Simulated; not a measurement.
# HgSeH2BaLu2, a composed functional: a self-consistent calculation at fixed positions

Program: an electronic-structure code (development build), plane waves with its own PAW datasets. The cell is a stack of two films. It was generated, and needn't be a real material.

## Input

Lengths are in Å, energies in eV and positions fractional. Keys for the starting density, mixing and convergence are left out.

```yaml
crystal:
  lattice:
    - [4.66362, 0.098549, -0.054006]
    - [2.417155, 3.856668, -0.114098]
    - [-0.112368, -0.209248, 9.497281]
  atoms:
    - { symbol: Hg, position: [0.922383, 0.98239, 0.142481] }
    - { symbol: Se, position: [0.234523, 0.26973, 0.205098] }
    - { symbol: H, position: [0.412201, 0.594616, 0.855168] }
    - { symbol: H, position: [0.701465, 0.954322, 0.719611] }
    - { symbol: Ba, position: [0.065239, 0.280965, 0.814606] }
    - { symbol: Lu, position: [0.337687, 0.65541, 0.469245] }
    - { symbol: Lu, position: [0.721594, 0.912243, 0.499558] }
kpoints:
  mp_grid: { grid: [5, 5, 2], shift: [0.5, 0.0, 0.5] }
magnetization:
  spin_polarized: false
scf:
  occupations: { method: cold, width: 0.2159 }
  lower_state_search: "off"
hamiltonian:
  pseudopotentials: { kind: paw }
  xc: { exchange: { rpw86: 0.52, b88: 0.48 }, correlation: pbe }
basis:
  ecutwfc: 420
```

## Result

- Free energy: -54958.2022 eV per cell, -7851.1717 eV per atom (its zero depends on the PAW datasets)
- Energy extrapolated to zero smearing: -54958.1949 eV per cell
- Valence electrons: 98
- k-points at the start of the run: 25
- Spin: not polarised

Electrons near each atom are the smooth valence density's integral over a sphere (radii in Å: Hg 1.40, Se 1.40, H 0.66, Ba 1.40, Lu 1.40). The spheres may overlap, only waves up to 11 Å⁻¹ are summed, and the values aren't ionic charges.

| Atom | Electrons |
|---|---|
| Hg 1 | 18.62 |
| Se 2 | 14.98 |
| H 3 | 0.62 |
| H 4 | 0.66 |
| Ba 5 | 7.35 |
| Lu 6 | 23.25 |
| Lu 7 | 23.30 |

Long-wave Fourier components of the smooth valence density, as its integral over the cell times exp(-iG·r), in electrons:

| h k l | d, Å | Re | Im |
|---|---|---|---|
| 0 0 1 | 9.488 | -27.2 | -24.3 |
| 0 0 2 | 4.744 | 20.2 | -10.1 |
| 1 1 0 | 4.051 | 3.86 | 20.9 |
| 1 0 0 | 3.899 | 4.35 | -4.53 |
| 0 1 0 | 3.802 | 17.9 | 11.4 |
| 1 1 -1 | 3.784 | -12.2 | -8.11 |
| 1 1 1 | 3.670 | 7.46 | -14.8 |
| 1 0 1 | 3.612 | 14.2 | -9.25 |
| 1 0 -1 | 3.601 | 30.4 | 2.91 |
| 0 1 -1 | 3.584 | 5.52 | -20.8 |
| 0 1 1 | 3.477 | -2.22 | -36.5 |
| 0 0 3 | 3.163 | -56.7 | -9.94 |
| 1 1 -2 | 3.147 | 3.94 | 11.9 |
| 0 1 -2 | 3.033 | 11.9 | 49.8 |

This state isn't known to be the ground state.
